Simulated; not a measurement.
# I2Ga4, Hartree-Fock: a self-consistent calculation at fixed positions

Program: an electronic-structure code (development build), plane waves with its own PAW datasets. The cell is a known structure type with other elements put in, at an estimated volume. It was generated, and needn't be a real material.

## Input

Lengths are in Å, energies in eV and positions fractional. Keys for the starting density, mixing and convergence are left out.

```yaml
crystal:
  lattice:
    - [4.967811, 0.0, 0.0]
    - [-2.483905, 4.302252, 0.0]
    - [0.0, 0.0, 7.986473]
  atoms:
    - { symbol: I, position: [0.0, 0.0, 0.25] }
    - { symbol: I, position: [0.0, 0.0, 0.75] }
    - { symbol: Ga, position: [0.3333, 0.6667, 0.45] }
    - { symbol: Ga, position: [0.6666, 0.3333, 0.95] }
    - { symbol: Ga, position: [0.3333, 0.6667, 0.05] }
    - { symbol: Ga, position: [0.6667, 0.3334, 0.55] }
kpoints:
  mp_grid: { grid: [3, 3, 1], shift: [0, 0, 0] }
magnetization:
  spin_polarized: false
scf:
  occupations: { method: fermi_dirac }
hamiltonian:
  pseudopotentials: { kind: paw }
  xc: hf
basis:
  ecutwfc: 420
```

## Result

The hybrid ran on the mesh above. Its free energy and density were then corrected to a 4×4×3 mesh, by adding the change that a PBE run showed between the two meshes.

- Free energy: -29876.3724 eV per cell, -4979.3954 eV per atom (its zero depends on the PAW datasets)
- Valence electrons: 86
- k-points at the start of the run: 4
- Spin: not polarised

Electrons near each atom are the smooth valence density's integral over a sphere (radii in Å: I 1.40, Ga 1.40). The spheres may overlap, only waves up to 11 Å⁻¹ are summed, and the values aren't ionic charges.

| Atom | Electrons |
|---|---|
| I 1 | 15.13 |
| I 2 | 15.13 |
| Ga 3 | 11.57 |
| Ga 4 | 11.57 |
| Ga 5 | 11.57 |
| Ga 6 | 11.57 |

Long-wave Fourier components of the smooth valence density, as its integral over the cell times exp(-iG·r), in electrons:

| h k l | d, Å | Re | Im |
|---|---|---|---|
| 0 1 0 | 4.302 | 4.90 | 0.00 |
| 1 0 0 | 4.302 | 4.90 | 0.00 |
| 1 -1 0 | 4.302 | 4.83 | -0.01 |
| 0 0 2 | 3.993 | 8.90 | 0.00 |
| 1 0 1 | 3.788 | -10.7 | 0.00 |
| 1 0 -1 | 3.788 | 10.7 | 0.00 |
| 0 1 1 | 3.788 | 10.7 | 0.00 |
| 0 1 -1 | 3.788 | -10.7 | 0.00 |
| 1 -1 1 | 3.788 | 10.7 | 0.00 |
| 1 -1 -1 | 3.788 | -10.7 | 0.00 |
| 0 1 2 | 2.927 | -34.3 | 0.01 |
| 0 1 -2 | 2.927 | -34.3 | 0.00 |
| 1 0 2 | 2.927 | -34.3 | -0.01 |
| 1 0 -2 | 2.927 | -34.3 | 0.00 |

This state isn't known to be the ground state.
